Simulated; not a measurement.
# NaCl, r2SCAN: a self-consistent calculation at fixed positions

Program: an electronic-structure code (development build), plane waves with its own PAW datasets. The cell matches entry 9006372 of the Crystallography Open Database, at 0.963 times its volume per atom.

## Input

Lengths are in Å, energies in eV and positions fractional. Keys for the starting density, mixing and convergence are left out.

```yaml
crystal:
  lattice:
    - [0.0, 2.77288594, 2.77288594]
    - [2.77288594, 0.0, 2.77288594]
    - [2.77288594, 2.77288594, 0.0]
  atoms:
    - { symbol: Na, position: [0.0, 0.0, 0.0] }
    - { symbol: Cl, position: [0.5, 0.5, 0.5] }
kpoints:
  mp_grid: { grid: [6, 6, 6], shift: [0.0, 0.0, 0.0] }
magnetization:
  spin_polarized: false
scf:
  occupations: { method: fermi_dirac, width: 0.0596 }
  lower_state_search: "off"
hamiltonian:
  pseudopotentials: { kind: paw }
  xc: r2scan
basis:
  ecutwfc: 500
```

## Result

- Free energy: -2576.3231 eV per cell, -1288.1616 eV per atom (its zero depends on the PAW datasets)
- Energy extrapolated to zero smearing: -2576.3231 eV per cell
- Valence electrons: 16
- k-points at the start of the run: 16
- Spin: not polarised

Electrons near each atom are the smooth valence density's integral over a sphere (radii in Å: Na 1.40, Cl 1.28). The spheres may overlap, only waves up to 11 Å⁻¹ are summed, and the values aren't ionic charges.

| Atom | Electrons |
|---|---|
| Na 1 | 8.29 |
| Cl 2 | 6.28 |

Long-wave Fourier components of the smooth valence density, as its integral over the cell times exp(-iG·r), in electrons:

| h k l | d, Å | Re | Im |
|---|---|---|---|
| 0 0 1 | 3.202 | 2.93 | 0.00 |
| 0 1 0 | 3.202 | 2.93 | 0.00 |
| 1 0 0 | 3.202 | 2.93 | 0.00 |
| 1 1 1 | 3.202 | 2.93 | 0.00 |
| 0 1 1 | 2.773 | 9.59 | 0.00 |
| 1 0 1 | 2.773 | 9.59 | 0.00 |
| 1 1 0 | 2.773 | 9.59 | 0.00 |
| 0 1 -1 | 1.961 | 6.52 | 0.00 |
| 1 0 -1 | 1.961 | 6.52 | 0.00 |
| 1 1 2 | 1.961 | 6.52 | 0.00 |
| 1 2 1 | 1.961 | 6.52 | 0.00 |
| 1 -1 0 | 1.961 | 6.52 | 0.00 |
| 2 1 1 | 1.961 | 6.52 | 0.00 |
| 0 1 2 | 1.672 | 4.00 | 0.00 |

This state isn't known to be the ground state.
